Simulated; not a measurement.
# PtSnZr, PBE: a self-consistent calculation at fixed positions

Program: an electronic-structure code (development build), plane waves with its own PAW datasets. The cell is a known structure type with other elements put in, then strained and with its atoms displaced. It was generated, and needn't be a real material.

## Input

Lengths are in Å, energies in eV and positions fractional. Keys for the starting density, mixing and convergence are left out.

```yaml
crystal:
  lattice:
    - [0.053562, 3.159911, 3.145699]
    - [3.184339, -0.044204, 3.243465]
    - [3.029593, 3.102931, 0.110542]
  atoms:
    - { symbol: Pt, position: [0.479058, 0.511936, 0.523287] }
    - { symbol: Sn, position: [0.969419, 0.032544, 0.00839] }
    - { symbol: Zr, position: [0.250608, 0.247658, 0.27596] }
kpoints:
  mp_grid: { grid: [5, 5, 5], shift: [0.5, 0.0, 0.0] }
magnetization:
  spin_polarized: false
scf:
  occupations: { method: fermi_dirac }
  lower_state_search: "off"
hamiltonian:
  pseudopotentials: { kind: paw }
  xc: pbe
basis:
  ecutwfc: 420
```

## Result

- Free energy: -22731.0239 eV per cell, -7577.0080 eV per atom (its zero depends on the PAW datasets)
- Energy extrapolated to zero smearing: -22730.9998 eV per cell
- Valence electrons: 44
- k-points at the start of the run: 63
- Spin: not polarised

Electrons near each atom are the smooth valence density's integral over a sphere (radii in Å: Pt 1.40, Sn 1.40, Zr 1.40). The spheres may overlap, only waves up to 11 Å⁻¹ are summed, and the values aren't ionic charges.

| Atom | Electrons |
|---|---|
| Pt 1 | 17.10 |
| Sn 2 | 12.59 |
| Zr 3 | 10.50 |

Long-wave Fourier components of the smooth valence density, as the integral over the cell of the density times exp(-iG·r), in electrons:

| h k l | d, Å | Re | Im |
|---|---|---|---|
| 0 1 0 | 3.722 | -3.28 | -8.35 |
| 1 1 1 | 3.652 | -2.07 | 7.67 |
| 1 0 0 | 3.567 | -3.29 | -6.93 |
| 0 0 1 | 3.481 | -4.13 | -5.48 |
| 1 0 1 | 3.152 | 13.5 | 2.09 |
| 1 1 0 | 3.134 | 13.5 | 0.47 |
| 0 1 1 | 3.074 | 12.8 | -3.65 |
| 1 2 1 | 2.272 | 17.6 | -3.47 |
| 1 -1 0 | 2.238 | 16.9 | 3.83 |
| 2 1 1 | 2.229 | 17.3 | 0.48 |
| 0 1 -1 | 2.216 | 17.1 | 0.31 |
| 1 1 2 | 2.166 | 16.3 | -3.51 |
| 1 0 -1 | 2.124 | 15.7 | 3.85 |
| 1 2 0 | 1.927 | -1.14 | 1.91 |

This state isn't known to be the ground state.
